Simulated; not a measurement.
# F11Hf2VNa, PBEsol: a self-consistent calculation at fixed positions

Program: an electronic-structure code (development build), plane waves with its own PAW datasets. The cell matches entry 1532199 of the Crystallography Open Database, at 1.035 times its volume per atom.

## Input

Lengths are in Å, energies in eV and positions fractional. Keys for the starting density, mixing and convergence are left out.

```yaml
crystal:
  lattice:
    - [4.604827, 3.418345, 0.0]
    - [4.604827, -3.418345, 0.0]
    - [3.442489, 0.0, -7.026992]
  atoms:
    - { symbol: F, position: [0.26589, 0.26589, 0.89111] }
    - { symbol: F, position: [0.73411, 0.73411, 0.10889] }
    - { symbol: Hf, position: [0.50282, 0.50282, 0.7662] }
    - { symbol: Hf, position: [0.49718, 0.49718, 0.2338] }
    - { symbol: V, position: [0.0, 0.0, 0.5] }
    - { symbol: F, position: [0.5, 0.5, 0.5] }
    - { symbol: F, position: [0.22143, 0.80249, 0.69197] }
    - { symbol: F, position: [0.19751, 0.77857, 0.30803] }
    - { symbol: F, position: [0.77857, 0.19751, 0.30803] }
    - { symbol: F, position: [0.80249, 0.22143, 0.69197] }
    - { symbol: F, position: [0.33117, 0.66883, 0.0] }
    - { symbol: F, position: [0.66883, 0.33117, 0.0] }
    - { symbol: Na, position: [0.0, 0.0, 0.0] }
    - { symbol: F, position: [0.25288, 0.25288, 0.35132] }
    - { symbol: F, position: [0.74712, 0.74712, 0.64868] }
kpoints:
  mp_grid: { grid: [4, 4, 3], shift: [0.5, 0.5, 0.5] }
magnetization:
  spin_polarized: false
scf:
  occupations: { method: fermi_dirac, width: 0.0264 }
  lower_state_search: "off"
hamiltonian:
  pseudopotentials: { kind: paw }
  xc: pbesol
basis:
  ecutwfc: 420
```

## Result

- Free energy: -44380.2170 eV per cell, -2958.6811 eV per atom (its zero depends on the PAW datasets)
- Energy extrapolated to zero smearing: -44380.1807 eV per cell
- Valence electrons: 151
- k-points at the start of the run: 16
- Spin: not polarised

Electrons near each atom are the smooth valence density's integral over a sphere (radii in Å: F 0.96, Hf 1.40, V 1.40, Na 1.40). The spheres may overlap, only waves up to 11 Å⁻¹ are summed, and the values aren't ionic charges.

| Atom | Electrons |
|---|---|
| F 1 | 6.73 |
| F 2 | 6.73 |
| Hf 3 | 24.35 |
| Hf 4 | 24.35 |
| V 5 | 12.06 |
| F 6 | 6.76 |
| F 7 | 6.72 |
| F 8 | 6.72 |
| F 9 | 6.72 |
| F 10 | 6.72 |
| F 11 | 6.75 |
| F 12 | 6.75 |
| Na 13 | 8.37 |
| F 14 | 6.73 |
| F 15 | 6.73 |

Long-wave Fourier components of the smooth valence density, as its integral over the cell times exp(-iG·r), in electrons:

| h k l | d, Å | Re | Im |
|---|---|---|---|
| 0 0 1 | 7.027 | 1.01 | 0.00 |
| 0 1 0 | 5.269 | -33.2 | 0.00 |
| 1 0 0 | 5.269 | -33.2 | 0.00 |
| 0 1 1 | 4.931 | -12.8 | 0.00 |
| 1 0 1 | 4.931 | -12.8 | 0.00 |
| 1 1 1 | 4.543 | 0.60 | 0.00 |
| 1 1 0 | 4.135 | 76.2 | 0.00 |
| 0 1 -1 | 3.742 | -6.68 | 0.00 |
| 1 0 -1 | 3.742 | -6.68 | 0.00 |
| 1 1 2 | 3.559 | -24.3 | 0.00 |
| 0 0 2 | 3.514 | -21.8 | 0.00 |
| 1 -1 0 | 3.418 | 55.8 | 0.00 |
| 0 1 2 | 3.395 | 58.3 | 0.00 |
| 1 0 2 | 3.395 | 58.3 | 0.00 |

This state isn't known to be the ground state.
